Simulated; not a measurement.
# Te6Na2Ni2, PBE: a self-consistent calculation at fixed positions

Program: an electronic-structure code (development build), plane waves with its own PAW datasets. The cell is a known structure type with other elements put in, at an estimated volume. It was generated, and needn't be a real material.

## Input

Lengths are in Å, energies in eV and positions fractional. Keys for the starting density, mixing and convergence are left out.

```yaml
crystal:
  lattice:
    - [3.861608, 0.0, 0.0]
    - [1.930804, -6.417574, 0.0]
    - [0.0, 0.0, -9.445093]
  atoms:
    - { symbol: Te, position: [0.9251, 0.1498, 0.75] }
    - { symbol: Te, position: [0.0749, 0.8502, 0.25] }
    - { symbol: Te, position: [0.6245, 0.751, 0.9431] }
    - { symbol: Te, position: [0.3755, 0.249, 0.4431] }
    - { symbol: Te, position: [0.3755, 0.249, 0.0569] }
    - { symbol: Te, position: [0.6245, 0.751, 0.5569] }
    - { symbol: Na, position: [0.2558, 0.4884, 0.75] }
    - { symbol: Na, position: [0.7442, 0.5116, 0.25] }
    - { symbol: Ni, position: [0.0, 0.0, 0.0] }
    - { symbol: Ni, position: [0.0, 0.0, 0.5] }
kpoints:
  mp_grid: { grid: [5, 3, 2], shift: [0.0, 0.0, 0.0] }
magnetization:
  spin_polarized: false
scf:
  occupations: { method: fermi_dirac }
  lower_state_search: "off"
hamiltonian:
  pseudopotentials: { kind: paw }
  xc: pbe
basis:
  ecutwfc: 420
```

## Result

- Free energy: -56534.2201 eV per cell, -5653.4220 eV per atom (its zero depends on the PAW datasets)
- Energy extrapolated to zero smearing: -56534.1197 eV per cell
- Valence electrons: 150
- k-points at the start of the run: 16
- Spin: not polarised

Electrons near each atom are the smooth valence density's integral over a sphere (radii in Å: Te 1.40, Na 1.40, Ni 1.38). The spheres may overlap, only waves up to 11 Å⁻¹ are summed, and the values aren't ionic charges.

| Atom | Electrons |
|---|---|
| Te 1 | 14.10 |
| Te 2 | 14.10 |
| Te 3 | 14.10 |
| Te 4 | 14.10 |
| Te 5 | 14.10 |
| Te 6 | 14.10 |
| Na 7 | 8.39 |
| Na 8 | 8.39 |
| Ni 9 | 17.87 |
| Ni 10 | 17.87 |

Long-wave Fourier components of the smooth valence density, as its integral over the cell times exp(-iG·r), in electrons:

| h k l | d, Å | Re | Im |
|---|---|---|---|
| 0 1 0 | 6.418 | 34.0 | 0.00 |
| 0 1 1 | 5.308 | 4.08 | 0.00 |
| 0 1 -1 | 5.308 | -4.08 | 0.00 |
| 0 0 2 | 4.723 | 29.1 | 0.00 |
| 0 1 2 | 3.804 | 31.3 | 0.00 |
| 0 1 -2 | 3.804 | 31.3 | 0.00 |
| 1 0 0 | 3.698 | 17.5 | 0.00 |
| 1 1 0 | 3.698 | 17.5 | 0.00 |
| 1 0 1 | 3.443 | -5.87 | 0.00 |
| 1 0 -1 | 3.443 | 5.87 | 0.00 |
| 1 1 1 | 3.443 | 5.86 | 0.00 |
| 1 1 -1 | 3.443 | -5.86 | 0.00 |
| 0 2 0 | 3.209 | -4.29 | 0.00 |
| 0 2 1 | 3.038 | 15.7 | 0.00 |

This state isn't known to be the ground state.
